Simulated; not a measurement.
# La2Zn4, r2SCAN: a self-consistent calculation at fixed positions

Program: an electronic-structure code (development build), plane waves with its own PAW datasets. The cell is a known structure type with other elements put in, at an estimated volume. It was generated, and needn't be a real material.

## Input

Lengths are in Å, energies in eV and positions fractional. Keys for the starting density, mixing and convergence are left out.

```yaml
crystal:
  lattice:
    - [-2.29283, 3.676487, 3.823063]
    - [4.58566, 0.0, 0.0]
    - [2.29283, 3.676487, -3.823063]
  atoms:
    - { symbol: La, position: [0.782, 0.532, 0.718] }
    - { symbol: La, position: [0.218, 0.468, 0.282] }
    - { symbol: Zn, position: [0.22, 0.166, 0.888] }
    - { symbol: Zn, position: [0.612, 0.166, 0.28] }
    - { symbol: Zn, position: [0.78, 0.834, 0.112] }
    - { symbol: Zn, position: [0.388, 0.834, 0.72] }
kpoints:
  mp_grid: { grid: [4, 5, 4], shift: [0.5, 0.5, 0.5] }
magnetization:
  spin_polarized: false
scf:
  occupations: { method: fermi_dirac }
  lower_state_search: "off"
hamiltonian:
  pseudopotentials: { kind: paw }
  xc: r2scan
basis:
  ecutwfc: 500
```

## Result

- Free energy: -25834.4739 eV per cell, -4305.7457 eV per atom (its zero depends on the PAW datasets)
- Energy extrapolated to zero smearing: -25834.4036 eV per cell
- Valence electrons: 70
- k-points at the start of the run: 26
- Spin: not polarised

Electrons near each atom are the smooth valence density's integral over a sphere (radii in Å: La 1.40, Zn 1.40). The spheres may overlap, only waves up to 11 Å⁻¹ are summed, and the values aren't ionic charges.

| Atom | Electrons |
|---|---|
| La 1 | 8.24 |
| La 2 | 8.24 |
| Zn 3 | 11.36 |
| Zn 4 | 11.36 |
| Zn 5 | 11.36 |
| Zn 6 | 11.36 |

Long-wave Fourier components of the smooth valence density, as its integral over the cell times exp(-iG·r), in electrons:

| h k l | d, Å | Re | Im |
|---|---|---|---|
| 0 0 1 | 5.300 | 9.20 | 0.00 |
| 1 0 0 | 5.300 | -9.20 | 0.00 |
| 0 1 0 | 3.933 | 8.05 | 0.00 |
| 1 -1 -1 | 3.933 | 8.06 | 0.00 |
| 1 0 -1 | 3.823 | -8.35 | 0.00 |
| 1 0 1 | 3.676 | 18.6 | 0.00 |
| 0 1 -1 | 2.727 | 11.8 | 0.00 |
| 1 1 0 | 2.727 | -11.8 | 0.00 |
| 1 -1 -2 | 2.727 | 11.8 | 0.00 |
| 2 -1 -1 | 2.727 | -11.8 | 0.00 |
| 0 1 2 | 2.686 | 18.7 | 0.00 |
| 1 1 1 | 2.686 | 18.7 | 0.00 |
| 1 -1 1 | 2.686 | 18.7 | 0.00 |
| 2 -1 0 | 2.686 | 18.7 | 0.00 |

This state isn't known to be the ground state.
